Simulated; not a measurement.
# SLi2, PBE: a self-consistent calculation at fixed positions

Program: an electronic-structure code (development build), plane waves with its own PAW datasets. The cell matches entry 1537944 of the Crystallography Open Database, at 0.991 times its volume per atom.

## Input

Lengths are in Å, energies in eV and positions fractional. Keys for the starting density, mixing and convergence are left out.

```yaml
crystal:
  lattice:
    - [0.0, 2.83626041, 2.83626041]
    - [2.83626041, 0.0, 2.83626041]
    - [2.83626041, 2.83626041, 0.0]
  atoms:
    - { symbol: S, position: [0.0, 0.0, 0.0] }
    - { symbol: Li, position: [0.25, 0.25, 0.25] }
    - { symbol: Li, position: [0.75, 0.75, 0.75] }
kpoints:
  mp_grid: { grid: [6, 6, 6], shift: [0.0, 0.0, 0.0] }
magnetization:
  spin_polarized: false
scf:
  occupations: { method: fermi_dirac }
hamiltonian:
  pseudopotentials: { kind: paw }
  xc: pbe
basis:
  ecutwfc: 420
```

## Result

- Free energy: -1315.5043 eV per cell, -438.5014 eV per atom (its zero depends on the PAW datasets)
- Energy extrapolated to zero smearing: -1315.5043 eV per cell
- Valence electrons: 12
- k-points at the start of the run: 16
- Spin: not polarised

Electrons near each atom are the smooth valence density's integral over a sphere (radii in Å: S 1.32, Li 1.40). The spheres may overlap, only waves up to 11 Å⁻¹ are summed, and the values aren't ionic charges.

| Atom | Electrons |
|---|---|
| S 1 | 5.43 |
| Li 2 | 2.91 |
| Li 3 | 2.91 |

Long-wave Fourier components of the smooth valence density, as its integral over the cell times exp(-iG·r), in electrons:

| h k l | d, Å | Re | Im |
|---|---|---|---|
| 0 1 0 | 3.275 | 3.13 | 0.00 |
| 1 0 0 | 3.275 | 3.13 | 0.00 |
| 0 0 1 | 3.275 | 3.13 | 0.00 |
| 1 1 1 | 3.275 | 3.13 | 0.00 |
| 0 1 1 | 2.836 | -1.19 | 0.00 |
| 1 0 1 | 2.836 | -1.19 | 0.00 |
| 1 1 0 | 2.836 | -1.19 | 0.00 |
| 0 1 -1 | 2.006 | 3.76 | 0.00 |
| 1 0 -1 | 2.006 | 3.76 | 0.00 |
| 1 1 2 | 2.006 | 3.76 | 0.00 |
| 1 2 1 | 2.006 | 3.76 | 0.00 |
| 1 -1 0 | 2.006 | 3.76 | 0.00 |
| 2 1 1 | 2.006 | 3.76 | 0.00 |
| 0 2 1 | 1.710 | 0.21 | 0.00 |

This state isn't known to be the ground state.
